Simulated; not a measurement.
# Ga2Ru2, LDA with spin-orbit coupling: a self-consistent calculation at fixed positions

Program: an electronic-structure code (development build), plane waves with its own PAW datasets. The cell is strained, with displaced atoms. It was generated, and needn't be a real material.

## Input

Lengths are in Å, energies in eV and positions fractional. Keys for the starting density, mixing and convergence are left out.

```yaml
crystal:
  lattice:
    - [6.072978, 0.031731, -0.011429]
    - [0.015865, 3.061637, -0.003887]
    - [-0.005714, -0.003887, 3.046263]
  atoms:
    - { symbol: Ga, position: [0.97285, 0.97791, 0.020132] }
    - { symbol: Ga, position: [0.516186, 0.991485, 0.992452] }
    - { symbol: Ru, position: [0.272378, 0.5138, 0.523652] }
    - { symbol: Ru, position: [0.746854, 0.528336, 0.477308] }
kpoints:
  mp_grid: { grid: [3, 6, 6], shift: [0.5, 0.5, 0.0] }
magnetization:
  noncollinear: true
  spin_orbit: true
scf:
  occupations: { method: gaussian, width: 0.1906 }
hamiltonian:
  pseudopotentials: { kind: paw_fr }
  xc: lda
basis:
  ecutwfc: 420
```

## Result

- Free energy: -18934.3676 eV per cell, -4733.5919 eV per atom (its zero depends on the PAW datasets)
- Energy extrapolated to zero smearing: -18934.3343 eV per cell
- Valence electrons: 58
- k-points at the start of the run: 54
- Spin: spinor wavefunctions, with every site's spin moment under 0.01 μB

Electrons near each atom are the smooth valence density's integral over a sphere (radii in Å: Ga 1.40, Ru 1.40). The spheres may overlap, only waves up to 11 Å⁻¹ are summed, and the values aren't ionic charges.

| Atom | Electrons |
|---|---|
| Ga 1 | 12.35 |
| Ga 2 | 12.53 |
| Ru 3 | 15.12 |
| Ru 4 | 15.45 |

Long-wave Fourier components of the smooth valence density, as the integral over the cell of the density times exp(-iG·r), in electrons:

| h k l | d, Å | Re | Im |
|---|---|---|---|
| 1 0 0 | 6.073 | -2.37 | 3.31 |
| 0 1 0 | 3.062 | -1.26 | 4.42 |
| 0 0 1 | 3.046 | -1.13 | -0.68 |
| 2 0 0 | 3.036 | -1.60 | 3.58 |
| 1 1 0 | 2.745 | 0.18 | 2.91 |
| 1 0 -1 | 2.727 | -1.47 | 3.85 |
| 1 -1 0 | 2.722 | 2.32 | 1.74 |
| 1 0 1 | 2.719 | 3.95 | 0.55 |
| 2 1 0 | 2.167 | 26.4 | -0.96 |
| 0 1 -1 | 2.162 | 27.1 | 0.32 |
| 0 1 1 | 2.157 | 27.4 | -0.90 |
| 2 0 -1 | 2.155 | 26.5 | -0.04 |
| 2 0 1 | 2.147 | 26.5 | -1.08 |
| 2 -1 0 | 2.145 | 26.8 | -0.24 |

This state isn't known to be the ground state.
